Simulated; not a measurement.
# Cd2Cl2OH2, r2SCAN0: a self-consistent calculation at fixed positions

Program: an electronic-structure code (development build), plane waves with its own PAW datasets. The cell is a crystal's, with a point defect. It was generated, and needn't be a real material.

## Input

Lengths are in Å, energies in eV and positions fractional. Keys for the starting density, mixing and convergence are left out.

```yaml
crystal:
  lattice:
    - [1.897876, 3.253468, -0.04381]
    - [-1.847257, 3.224244, -0.162274]
    - [0.332413, -0.333868, 10.646061]
  atoms:
    - { symbol: Cd, position: [0.326298, 0.339557, 0.994437] }
    - { symbol: Cd, position: [0.651965, 0.680976, 0.497258] }
    - { symbol: Cl, position: [0.326741, 0.334408, 0.342427] }
    - { symbol: Cl, position: [0.648941, 0.694835, 0.838383] }
    - { symbol: O, position: [0.990515, 0.017064, 0.101625] }
    - { symbol: H, position: [0.006141, 0.012788, 0.998185] }
    - { symbol: H, position: [0.013562, 0.977175, 0.500731] }
kpoints:
  mp_grid: { grid: [3, 3, 1], shift: [0, 0, 0] }
magnetization:
  spin_polarized: false
scf:
  occupations: { method: fermi_dirac, width: 0.0389 }
hamiltonian:
  pseudopotentials: { kind: paw }
  xc: r2scan0
basis:
  ecutwfc: 500
```

## Result

The hybrid ran on the mesh above. Its free energy and density were then corrected to a 6×6×2 mesh, by adding the change that an r2SCAN run showed between the two meshes.

- Free energy: -19303.5915 eV per cell, -2757.6559 eV per atom (its zero depends on the PAW datasets)
- Valence electrons: 62
- k-points at the start of the run: 5
- Spin: not polarised

Electrons near each atom are the smooth valence density's integral over a sphere (radii in Å: Cd 1.40, Cl 1.28, O 0.95, H 0.66). The spheres may overlap, only waves up to 11 Å⁻¹ are summed, and the values aren't ionic charges.

| Atom | Electrons |
|---|---|
| Cd 1 | 18.53 |
| Cd 2 | 18.49 |
| Cl 3 | 6.24 |
| Cl 4 | 6.23 |
| O 5 | 5.62 |
| H 6 | 0.85 |
| H 7 | 0.60 |

Long-wave Fourier components of the smooth valence density, as its integral over the cell times exp(-iG·r), in electrons:

| h k l | d, Å | Re | Im |
|---|---|---|---|
| 0 0 1 | 10.614 | 4.47 | -3.19 |
| 0 0 2 | 5.307 | 32.7 | 6.78 |
| 0 0 3 | 3.538 | -2.00 | -4.08 |
| 1 0 0 | 3.264 | -12.8 | -1.16 |
| 1 1 0 | 3.234 | -12.3 | -0.20 |
| 0 1 0 | 3.211 | -10.6 | 0.73 |
| 0 1 -1 | 3.150 | 7.65 | -18.8 |
| 1 1 -1 | 3.150 | -1.17 | 23.2 |
| 1 0 1 | 3.140 | 0.35 | -23.0 |
| 1 0 -1 | 3.099 | 9.26 | -16.5 |
| 1 1 1 | 3.040 | 7.59 | 17.0 |
| 0 1 1 | 3.003 | -2.78 | -22.9 |
| 0 1 -2 | 2.859 | -8.56 | 7.86 |
| 1 1 -2 | 2.843 | -8.28 | 8.04 |

This state isn't known to be the ground state.
